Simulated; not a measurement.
# Ge2Y2O8, PBE: a self-consistent calculation at fixed positions

Program: an electronic-structure code (development build), plane waves with its own PAW datasets. The cell is a known structure type with other elements put in, then strained and with its atoms displaced. It was generated, and needn't be a real material.

## Input

Lengths are in Å, energies in eV and positions fractional. Keys for the starting density, mixing and convergence are left out.

```yaml
crystal:
  lattice:
    - [0.011647, 5.061711, -0.024847]
    - [5.007573, 0.011647, -0.03954]
    - [2.552294, 2.563501, -5.000886]
  atoms:
    - { symbol: Ge, position: [0.002827, 0.004506, 0.0004] }
    - { symbol: Ge, position: [0.745012, 0.259678, 0.518095] }
    - { symbol: "Y", position: [0.507882, 0.49332, 0.003124] }
    - { symbol: "Y", position: [0.270059, 0.786675, 0.481911] }
    - { symbol: O, position: [0.246819, 0.3382, 0.852786] }
    - { symbol: O, position: [0.092898, 0.192101, 0.336043] }
    - { symbol: O, position: [0.887929, 0.813188, 0.858173] }
    - { symbol: O, position: [0.569293, 0.522935, 0.324375] }
    - { symbol: O, position: [0.472527, 0.893676, 0.681201] }
    - { symbol: O, position: [0.675571, 0.113337, 0.152492] }
    - { symbol: O, position: [0.855605, 0.429235, 0.657185] }
    - { symbol: O, position: [0.180153, 0.764066, 0.155605] }
kpoints:
  mp_grid: { grid: [4, 4, 4], shift: [0.5, 0.5, 0.0] }
magnetization:
  spin_polarized: false
scf:
  occupations: { method: fermi_dirac }
  lower_state_search: "off"
hamiltonian:
  pseudopotentials: { kind: paw }
  xc: pbe
basis:
  ecutwfc: 420
```

## Result

- Free energy: -20830.7130 eV per cell, -1735.8927 eV per atom (its zero depends on the PAW datasets)
- Energy extrapolated to zero smearing: -20830.5951 eV per cell
- Valence electrons: 98
- k-points at the start of the run: 32
- Spin: not polarised

Electrons near each atom are the smooth valence density's integral over a sphere (radii in Å: Ge 1.40, Y 1.40, O 0.95). The spheres may overlap, only waves up to 11 Å⁻¹ are summed, and the values aren't ionic charges.

| Atom | Electrons |
|---|---|
| Ge 1 | 15.28 |
| Ge 2 | 14.64 |
| Y 3 | 9.52 |
| Y 4 | 9.30 |
| O 5 | 5.79 |
| O 6 | 5.78 |
| O 7 | 5.75 |
| O 8 | 5.71 |
| O 9 | 5.73 |
| O 10 | 5.85 |
| O 11 | 5.83 |
| O 12 | 5.78 |

Long-wave Fourier components of the smooth valence density, as its integral over the cell times exp(-iG·r), in electrons:

| h k l | d, Å | Re | Im |
|---|---|---|---|
| 0 0 1 | 4.968 | 2.53 | -0.20 |
| 1 0 1 | 4.529 | 3.98 | -4.05 |
| 0 1 1 | 4.501 | 5.99 | 5.06 |
| 1 0 0 | 4.491 | 4.16 | 4.65 |
| 0 1 0 | 4.442 | 4.54 | -5.62 |
| 1 1 1 | 3.568 | 1.26 | 2.37 |
| 1 -1 0 | 3.552 | -0.27 | -0.59 |
| 1 1 2 | 2.924 | 27.1 | -4.60 |
| 1 -1 -1 | 2.895 | 28.9 | 2.08 |
| 1 -1 1 | 2.883 | 28.8 | -1.33 |
| 1 1 0 | 2.872 | 27.2 | -4.54 |
| 1 0 2 | 2.784 | 12.7 | 8.47 |
| 0 1 2 | 2.784 | 6.10 | -9.14 |
| 1 0 -1 | 2.759 | 10.3 | -7.64 |

This state isn't known to be the ground state.
